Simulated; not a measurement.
# As2EuMn2, r2SCAN +U: a self-consistent calculation at fixed positions

Program: an electronic-structure code (development build), plane waves with its own PAW datasets. The cell is strained, with displaced atoms. It was generated, and needn't be a real material.

## Input

Lengths are in Å, energies in eV and positions fractional. Keys for the starting density, mixing and convergence are left out.

```yaml
crystal:
  lattice:
    - [2.194025, 3.697275, 0.02048]
    - [-2.110778, 3.649212, -0.008923]
    - [0.049554, 0.011245, 7.196573]
  atoms:
    - { symbol: As, position: [0.319761, 0.377046, 0.292817] }
    - { symbol: As, position: [0.722438, 0.594495, 0.758488] }
    - { symbol: Eu, position: [0.062758, 0.978312, 0.979575] }
    - { symbol: Mn, position: [0.181655, 0.429137, 0.634462] }
    - { symbol: Mn, position: [0.669, 0.716149, 0.340894] }
kpoints:
  mp_grid: { grid: [5, 5, 3], shift: [0.0, 0.5, 0.5] }
magnetization:
  spin_polarized: false
scf:
  occupations: { method: fermi_dirac, width: 0.0106 }
hamiltonian:
  pseudopotentials: { kind: paw }
  xc: r2scan
  hubbard:
    projectors: all-electron-ortho-atomic
    sites: [{ species: Eu, l: f, u_eff: 6.08 }]
basis:
  ecutwfc: 500
```

## Result

- Free energy: -26306.4307 eV per cell, -5261.2861 eV per atom (its zero depends on the PAW datasets)
- Energy extrapolated to zero smearing: -26306.4295 eV per cell
- Valence electrons: 77
- k-points at the start of the run: 38
- Spin: not polarised

Electrons near each atom are the smooth valence density's integral over a sphere (radii in Å: As 1.40, Eu 1.40, Mn 1.40). The spheres may overlap, only waves up to 11 Å⁻¹ are summed, and the values aren't ionic charges.

| Atom | Electrons |
|---|---|
| As 1 | 14.23 |
| As 2 | 14.70 |
| Eu 3 | 14.53 |
| Mn 4 | 14.83 |
| Mn 5 | 14.25 |

Eigenvalues of the Hubbard occupation matrices (for one spin):

- Eu 3 4f: 0.01 0.01 0.01 0.01 1.00 1.00 1.00

Long-wave Fourier components of the smooth valence density, as its integral over the cell times exp(-iG·r), in electrons:

| h k l | d, Å | Re | Im |
|---|---|---|---|
| 0 0 1 | 7.196 | -4.93 | 1.10 |
| 1 0 0 | 3.750 | 2.90 | -3.83 |
| 0 1 0 | 3.677 | -19.5 | 6.34 |
| 1 1 0 | 3.672 | -15.3 | -2.77 |
| 0 0 2 | 3.598 | -16.5 | 8.74 |
| 1 0 1 | 3.344 | 6.49 | 12.6 |
| 1 0 -1 | 3.308 | 14.0 | -11.2 |
| 0 1 -1 | 3.288 | 20.1 | 6.72 |
| 1 1 1 | 3.275 | 28.9 | -5.64 |
| 1 1 -1 | 3.267 | 12.0 | -7.41 |
| 0 1 1 | 3.261 | 18.5 | -4.56 |
| 1 0 2 | 2.614 | 1.80 | -15.7 |
| 0 1 -2 | 2.585 | 32.5 | -6.47 |
| 1 0 -2 | 2.579 | 25.2 | 1.20 |

This state isn't known to be the ground state.
